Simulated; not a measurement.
# Sn3O4F3Ge, r2SCAN: a self-consistent calculation at fixed positions

Program: an electronic-structure code (development build), plane waves with its own PAW datasets. The cell is a known structure type with other elements put in, at an estimated volume. It was generated, and needn't be a real material.

## Input

Lengths are in Å, energies in eV and positions fractional. Keys for the starting density, mixing and convergence are left out.

```yaml
crystal:
  lattice:
    - [5.977874, 3.451323, 1.574623]
    - [-5.977874, 3.451323, 1.574623]
    - [0.0, -6.902657, 1.574623]
  atoms:
    - { symbol: Sn, position: [0.6333, 0.6295, 0.2732] }
    - { symbol: Sn, position: [0.2732, 0.6333, 0.6295] }
    - { symbol: Sn, position: [0.6295, 0.2732, 0.6333] }
    - { symbol: O, position: [0.183, 0.181, 0.978] }
    - { symbol: O, position: [0.978, 0.183, 0.181] }
    - { symbol: O, position: [0.181, 0.978, 0.183] }
    - { symbol: F, position: [0.363, 0.488, 0.824] }
    - { symbol: F, position: [0.824, 0.363, 0.488] }
    - { symbol: F, position: [0.488, 0.824, 0.363] }
    - { symbol: O, position: [0.648, 0.648, 0.648] }
    - { symbol: Ge, position: [0.0, 0.0, 0.0] }
kpoints:
  mp_grid: { grid: [4, 4, 4], shift: [0.5, 0.5, 0.5] }
magnetization:
  spin_polarized: false
scf:
  occupations: { method: fermi_dirac }
  lower_state_search: "off"
hamiltonian:
  pseudopotentials: { kind: paw }
  xc: r2scan
basis:
  ecutwfc: 500
```

## Result

- Free energy: -27117.7230 eV per cell, -2465.2475 eV per atom (its zero depends on the PAW datasets)
- Energy extrapolated to zero smearing: -27117.6232 eV per cell
- Valence electrons: 101
- k-points at the start of the run: 12
- Spin: not polarised

Electrons near each atom are the smooth valence density's integral over a sphere (radii in Å: Sn 1.40, O 0.95, F 0.96, Ge 1.40). The spheres may overlap, only waves up to 11 Å⁻¹ are summed, and the values aren't ionic charges.

| Atom | Electrons |
|---|---|
| Sn 1 | 11.99 |
| Sn 2 | 11.99 |
| Sn 3 | 11.99 |
| O 4 | 6.01 |
| O 5 | 6.01 |
| O 6 | 6.01 |
| F 7 | 6.73 |
| F 8 | 6.73 |
| F 9 | 6.73 |
| O 10 | 5.80 |
| Ge 11 | 18.59 |

Long-wave Fourier components of the smooth valence density, as its integral over the cell times exp(-iG·r), in electrons:

| h k l | d, Å | Re | Im |
|---|---|---|---|
| 0 1 -1 | 5.978 | 18.7 | 8.19 |
| 1 0 -1 | 5.978 | 18.7 | -8.19 |
| 1 -1 0 | 5.978 | 18.7 | 8.19 |
| 0 0 1 | 4.298 | -5.02 | 0.55 |
| 0 1 0 | 4.298 | -5.02 | 0.55 |
| 1 0 0 | 4.298 | -5.02 | 0.55 |
| 1 -1 1 | 3.490 | 29.1 | -8.82 |
| 1 -1 -1 | 3.490 | 29.1 | 8.82 |
| 1 1 -1 | 3.490 | 29.1 | -8.82 |
| 1 1 -2 | 3.451 | -1.30 | 21.1 |
| 2 -1 -1 | 3.451 | -1.30 | -21.1 |
| 1 -2 1 | 3.451 | -1.30 | 21.1 |
| 0 1 -2 | 3.014 | 18.5 | -13.1 |
| 2 -1 0 | 3.014 | 18.2 | -3.35 |

This state isn't known to be the ground state.
